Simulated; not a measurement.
# Rb2Se4Nb2, r2SCAN with spin-orbit coupling: a self-consistent calculation at fixed positions

Program: an electronic-structure code (development build), plane waves with its own PAW datasets. The cell is a known structure type with other elements put in, then strained and with its atoms displaced. It was generated, and needn't be a real material.

## Input

Lengths are in Å, energies in eV and positions fractional. Keys for the starting density, mixing and convergence are left out.

```yaml
crystal:
  lattice:
    - [3.532809, -0.015553, 0.019752]
    - [-1.779874, 3.07729, -0.006605]
    - [0.096718, 0.018498, 17.653919]
  atoms:
    - { symbol: Rb, position: [0.96012, 0.014874, 0.989] }
    - { symbol: Rb, position: [0.965585, 0.867308, 0.483218] }
    - { symbol: Se, position: [0.415459, 0.673142, 0.158282] }
    - { symbol: Se, position: [0.6183, 0.280079, 0.644888] }
    - { symbol: Se, position: [0.319802, 0.640269, 0.3658] }
    - { symbol: Se, position: [0.641796, 0.353813, 0.831764] }
    - { symbol: Nb, position: [0.992343, 0.037198, 0.251757], spin: 1, spin_axis: [0.00548, 0.00105, 0.99998] }
    - { symbol: Nb, position: [0.984603, 0.077871, 0.74921], spin: 1, spin_axis: [0.00548, 0.00105, 0.99998] }
kpoints:
  mp_grid: { grid: [6, 6, 1], shift: [0.5, 0.5, 0.5] }
magnetization:
  noncollinear: true
  spin_orbit: true
scf:
  occupations: { method: fermi_dirac }
hamiltonian:
  pseudopotentials: { kind: paw_fr }
  xc: r2scan
basis:
  ecutwfc: 500
```

## Result

- Free energy: -37569.9029 eV per cell, -4696.2379 eV per atom (its zero depends on the PAW datasets)
- Energy extrapolated to zero smearing: -37569.8895 eV per cell
- Valence electrons: 108
- k-points at the start of the run: 36
- Spin: spinor wavefunctions, with every site's spin moment under 0.01 μB

Electrons near each atom are the smooth valence density's integral over a sphere (radii in Å: Rb 1.40, Se 1.40, Nb 1.40). The spheres may overlap, only waves up to 11 Å⁻¹ are summed, and the values aren't ionic charges.

| Atom | Electrons |
|---|---|
| Rb 1 | 7.49 |
| Rb 2 | 7.61 |
| Se 3 | 15.25 |
| Se 4 | 15.13 |
| Se 5 | 15.20 |
| Se 6 | 15.41 |
| Nb 7 | 11.14 |
| Nb 8 | 11.41 |

Long-wave Fourier components of the smooth valence density, as its integral over the cell times exp(-iG·r), in electrons:

| h k l | d, Å | Re | Im |
|---|---|---|---|
| 0 0 1 | 17.653 | -4.04 | 0.89 |
| 0 0 2 | 8.826 | -27.8 | 2.41 |
| 0 0 3 | 5.884 | -2.94 | -5.97 |
| 0 0 4 | 4.413 | -10.1 | 5.26 |
| 0 0 5 | 3.531 | 17.0 | -0.57 |
| 1 -1 0 | 3.074 | 6.20 | 5.57 |
| 0 1 0 | 3.069 | -1.08 | -3.39 |
| 1 0 0 | 3.050 | -7.37 | 3.46 |
| 1 -1 1 | 3.032 | 36.6 | -0.16 |
| 0 1 1 | 3.025 | 33.7 | -0.01 |
| 1 -1 -1 | 3.024 | -25.5 | 7.48 |
| 0 1 -1 | 3.023 | -31.4 | -3.04 |
| 1 0 1 | 3.011 | -26.2 | 2.28 |
| 1 0 -1 | 3.000 | 24.9 | 4.45 |

This state isn't known to be the ground state.
